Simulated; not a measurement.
# Cd4I2As6, PBE: a self-consistent calculation at fixed positions

Program: an electronic-structure code (development build), plane waves with its own PAW datasets. The cell is a crystal's, with a point defect. It was generated, and needn't be a real material.

## Input

Lengths are in Å, energies in eV and positions fractional. Keys for the starting density, mixing and convergence are left out.

```yaml
crystal:
  lattice:
    - [4.155099, 4.739269, -0.007902]
    - [4.167127, -4.749845, 0.005268]
    - [1.452219, 0.008886, -7.723777]
  atoms:
    - { symbol: Cd, position: [0.372093, 0.129719, 0.726229] }
    - { symbol: Cd, position: [0.846485, 0.61278, 0.780112] }
    - { symbol: I, position: [0.579494, 0.876509, 0.286104] }
    - { symbol: Cd, position: [0.057664, 0.436775, 0.213517] }
    - { symbol: As, position: [0.134077, 0.046978, 0.037058] }
    - { symbol: As, position: [0.895928, 0.810492, 0.484573] }
    - { symbol: As, position: [0.850575, 0.871644, 0.962398] }
    - { symbol: As, position: [0.018655, 0.180116, 0.539946] }
    - { symbol: As, position: [0.750223, 0.19452, 0.752208] }
    - { symbol: As, position: [0.233917, 0.776207, 0.216419] }
    - { symbol: I, position: [0.405759, 0.617783, 0.744352] }
    - { symbol: Cd, position: [0.635525, 0.337498, 0.238731] }
kpoints:
  mp_grid: { grid: [3, 3, 3], shift: [0.0, 0.5, 0.5] }
magnetization:
  spin_polarized: false
scf:
  occupations: { method: fermi_dirac }
  lower_state_search: "off"
hamiltonian:
  pseudopotentials: { kind: paw }
  xc: pbe
total_charge: 1
basis:
  ecutwfc: 420
```

## Result

- Free energy: -77185.5083 eV per cell, -6432.1257 eV per atom (its zero depends on the PAW datasets)
- Energy extrapolated to zero smearing: -77185.4552 eV per cell
- Valence electrons: 203
- k-points at the start of the run: 14
- Spin: not polarised

Electrons near each atom are the smooth valence density's integral over a sphere (radii in Å: Cd 1.40, I 1.40, As 1.40). The spheres may overlap, only waves up to 11 Å⁻¹ are summed, and the values aren't ionic charges.

| Atom | Electrons |
|---|---|
| Cd 1 | 18.76 |
| Cd 2 | 18.99 |
| I 3 | 15.21 |
| Cd 4 | 18.86 |
| As 5 | 14.37 |
| As 6 | 13.99 |
| As 7 | 14.37 |
| As 8 | 14.13 |
| As 9 | 14.24 |
| As 10 | 14.46 |
| I 11 | 15.07 |
| Cd 12 | 18.67 |

Long-wave Fourier components of the smooth valence density, as its integral over the cell times exp(-iG·r), in electrons:

| h k l | d, Å | Re | Im |
|---|---|---|---|
| 0 0 1 | 7.723 | 5.09 | 3.00 |
| 0 1 0 | 6.204 | 11.9 | 3.37 |
| 1 0 0 | 6.186 | 19.8 | 15.2 |
| 0 1 1 | 5.202 | 6.53 | 11.9 |
| 1 0 1 | 5.201 | -6.06 | -10.8 |
| 1 -1 0 | 4.745 | 1.31 | -11.5 |
| 0 1 -1 | 4.539 | -4.77 | 0.14 |
| 1 0 -1 | 4.525 | 11.8 | 0.40 |
| 1 1 0 | 4.089 | -4.49 | -2.77 |
| 1 -1 1 | 4.048 | 14.6 | 14.6 |
| 1 -1 -1 | 4.038 | -13.6 | -36.6 |
| 1 1 1 | 3.927 | 2.46 | -7.17 |
| 0 0 2 | 3.862 | -61.3 | -11.0 |
| 1 0 2 | 3.507 | 21.5 | -7.77 |

This state isn't known to be the ground state.
